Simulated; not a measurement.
# Te2NiV2O10, PBE: a self-consistent calculation at fixed positions

Program: an electronic-structure code (development build), plane waves with its own PAW datasets. The cell is disordered. It was generated, and needn't be a real material.

## Input

Lengths are in Å, energies in eV and positions fractional. Keys for the starting density, mixing and convergence are left out.

```yaml
crystal:
  lattice:
    - [5.422473, -0.462819, -0.414716]
    - [0.649921, 5.693285, -0.690271]
    - [0.420616, 0.2501, 5.898663]
  atoms:
    - { symbol: Te, position: [0.293309, 0.408413, 0.608303] }
    - { symbol: Te, position: [0.061826, 0.991583, 0.692505] }
    - { symbol: Ni, position: [0.842071, 0.992095, 0.107754] }
    - { symbol: V, position: [0.787482, 0.53277, 0.634883] }
    - { symbol: V, position: [0.343165, 0.005208, 0.25811] }
    - { symbol: O, position: [0.394764, 0.738122, 0.911126] }
    - { symbol: O, position: [0.060857, 0.682635, 0.938868] }
    - { symbol: O, position: [0.001176, 0.295665, 0.323893] }
    - { symbol: O, position: [0.535418, 0.203811, 0.872002] }
    - { symbol: O, position: [0.454422, 0.828271, 0.61828] }
    - { symbol: O, position: [0.459187, 0.48796, 0.139835] }
    - { symbol: O, position: [0.727745, 0.903552, 0.455684] }
    - { symbol: O, position: [0.139981, 0.397607, 0.060306] }
    - { symbol: O, position: [0.774432, 0.587068, 0.0754] }
    - { symbol: O, position: [0.060058, 0.620904, 0.318625] }
kpoints:
  mp_grid: { grid: [4, 3, 3], shift: [0.0, 0.0, 0.5] }
magnetization:
  spin_polarized: false
scf:
  occupations: { method: fermi_dirac }
  lower_state_search: "off"
hamiltonian:
  pseudopotentials: { kind: paw }
  xc: pbe
basis:
  ecutwfc: 420
```

## Result

- Free energy: -31260.7750 eV per cell, -2084.0517 eV per atom (its zero depends on the PAW datasets)
- Energy extrapolated to zero smearing: -31260.4608 eV per cell
- Valence electrons: 136
- k-points at the start of the run: 19
- Spin: not polarised

Electrons near each atom are the smooth valence density's integral over a sphere (radii in Å: Te 1.40, Ni 1.38, V 1.40, O 0.95). The spheres may overlap, only waves up to 11 Å⁻¹ are summed, and the values aren't ionic charges.

| Atom | Electrons |
|---|---|
| Te 1 | 13.96 |
| Te 2 | 13.92 |
| Ni 3 | 17.12 |
| V 4 | 11.59 |
| V 5 | 11.47 |
| O 6 | 5.34 |
| O 7 | 5.40 |
| O 8 | 5.42 |
| O 9 | 5.34 |
| O 10 | 5.42 |
| O 11 | 5.24 |
| O 12 | 5.42 |
| O 13 | 5.28 |
| O 14 | 5.29 |
| O 15 | 5.34 |

Long-wave Fourier components of the smooth valence density, as its integral over the cell times exp(-iG·r), in electrons:

| h k l | d, Å | Re | Im |
|---|---|---|---|
| 0 0 1 | 5.904 | 2.64 | 0.38 |
| 0 1 0 | 5.754 | 4.73 | 6.93 |
| 1 0 0 | 5.454 | 12.9 | -4.89 |
| 0 1 -1 | 4.271 | 8.04 | 12.6 |
| 1 1 0 | 4.033 | -3.33 | 7.34 |
| 1 0 -1 | 4.019 | -3.81 | 11.5 |
| 1 0 1 | 3.994 | 7.58 | 3.98 |
| 0 1 1 | 3.985 | 3.22 | -6.36 |
| 1 -1 0 | 3.888 | 12.6 | 5.40 |
| 1 1 -1 | 3.416 | 6.81 | 3.58 |
| 1 -1 1 | 3.312 | 7.85 | 8.44 |
| 1 1 1 | 3.251 | 14.6 | 20.9 |
| 1 -1 -1 | 3.186 | -11.5 | -3.57 |
| 0 0 2 | 2.952 | -2.81 | -29.9 |

This state isn't known to be the ground state.
